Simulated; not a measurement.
# BiCuCs2Cl6, a composed functional: a self-consistent calculation at fixed positions

Program: an electronic-structure code (development build), plane waves with its own PAW datasets. The cell is a known structure type with other elements put in, at an estimated volume. It was generated, and needn't be a real material.

## Input

Lengths are in Å, energies in eV and positions fractional. Keys for the starting density, mixing and convergence are left out.

```yaml
crystal:
  lattice:
    - [0.0, 5.414683, 5.414683]
    - [5.414683, 0.0, 5.414683]
    - [5.414683, 5.414683, 0.0]
  atoms:
    - { symbol: Bi, position: [0.0, 0.0, 0.0] }
    - { symbol: Cu, position: [0.5, 0.5, 0.5] }
    - { symbol: Cs, position: [0.75, 0.75, 0.75] }
    - { symbol: Cs, position: [0.25, 0.25, 0.25] }
    - { symbol: Cl, position: [0.7522, 0.7522, 0.2478] }
    - { symbol: Cl, position: [0.2478, 0.2478, 0.7522] }
    - { symbol: Cl, position: [0.2478, 0.7522, 0.7522] }
    - { symbol: Cl, position: [0.7522, 0.2478, 0.2478] }
    - { symbol: Cl, position: [0.7522, 0.2478, 0.7522] }
    - { symbol: Cl, position: [0.2478, 0.7522, 0.2478] }
kpoints:
  mp_grid: { grid: [2, 2, 2], shift: [0, 0, 0] }
magnetization:
  spin_polarized: false
scf:
  occupations: { method: fermi_dirac }
hamiltonian:
  pseudopotentials: { kind: paw }
  xc: { exchange: pbesol, correlation: pbesol, exx: { coeff: 0.21 } }
basis:
  ecutwfc: 420
```

## Result

The hybrid ran on the mesh above. Its free energy and density were then corrected to a 3×3×3 mesh, by adding the change that a PBEsol run showed between the two meshes.

- Free energy: -36503.2055 eV per cell, -3650.3205 eV per atom (its zero depends on the PAW datasets)
- Valence electrons: 94
- k-points at the start of the run: 3
- Spin: not polarised

Electrons near each atom are the smooth valence density's integral over a sphere (radii in Å: Bi 1.40, Cu 1.40, Cs 1.40, Cl 1.28). The spheres may overlap, only waves up to 11 Å⁻¹ are summed, and the values aren't ionic charges.

| Atom | Electrons |
|---|---|
| Bi 1 | 12.58 |
| Cu 2 | 17.95 |
| Cs 3 | 6.65 |
| Cs 4 | 6.65 |
| Cl 5 | 6.19 |
| Cl 6 | 6.19 |
| Cl 7 | 6.19 |
| Cl 8 | 6.19 |
| Cl 9 | 6.19 |
| Cl 10 | 6.19 |

Long-wave Fourier components of the smooth valence density, as its integral over the cell times exp(-iG·r), in electrons:

| h k l | d, Å | Re | Im |
|---|---|---|---|
| 0 0 1 | 6.252 | -4.76 | 0.00 |
| 0 1 0 | 6.252 | -4.76 | 0.00 |
| 1 0 0 | 6.252 | -4.76 | 0.00 |
| 1 1 1 | 6.252 | -4.76 | 0.00 |
| 0 1 1 | 5.415 | 28.2 | 0.00 |
| 1 0 1 | 5.415 | 28.2 | 0.00 |
| 1 1 0 | 5.415 | 28.2 | 0.00 |
| 0 1 -1 | 3.829 | 25.0 | 0.00 |
| 1 0 -1 | 3.829 | 25.0 | 0.00 |
| 1 1 2 | 3.829 | 25.0 | 0.00 |
| 1 2 1 | 3.829 | 25.0 | 0.00 |
| 1 -1 0 | 3.829 | 25.0 | 0.00 |
| 2 1 1 | 3.829 | 25.0 | 0.00 |
| 0 1 2 | 3.265 | -6.75 | 0.00 |

This state isn't known to be the ground state.
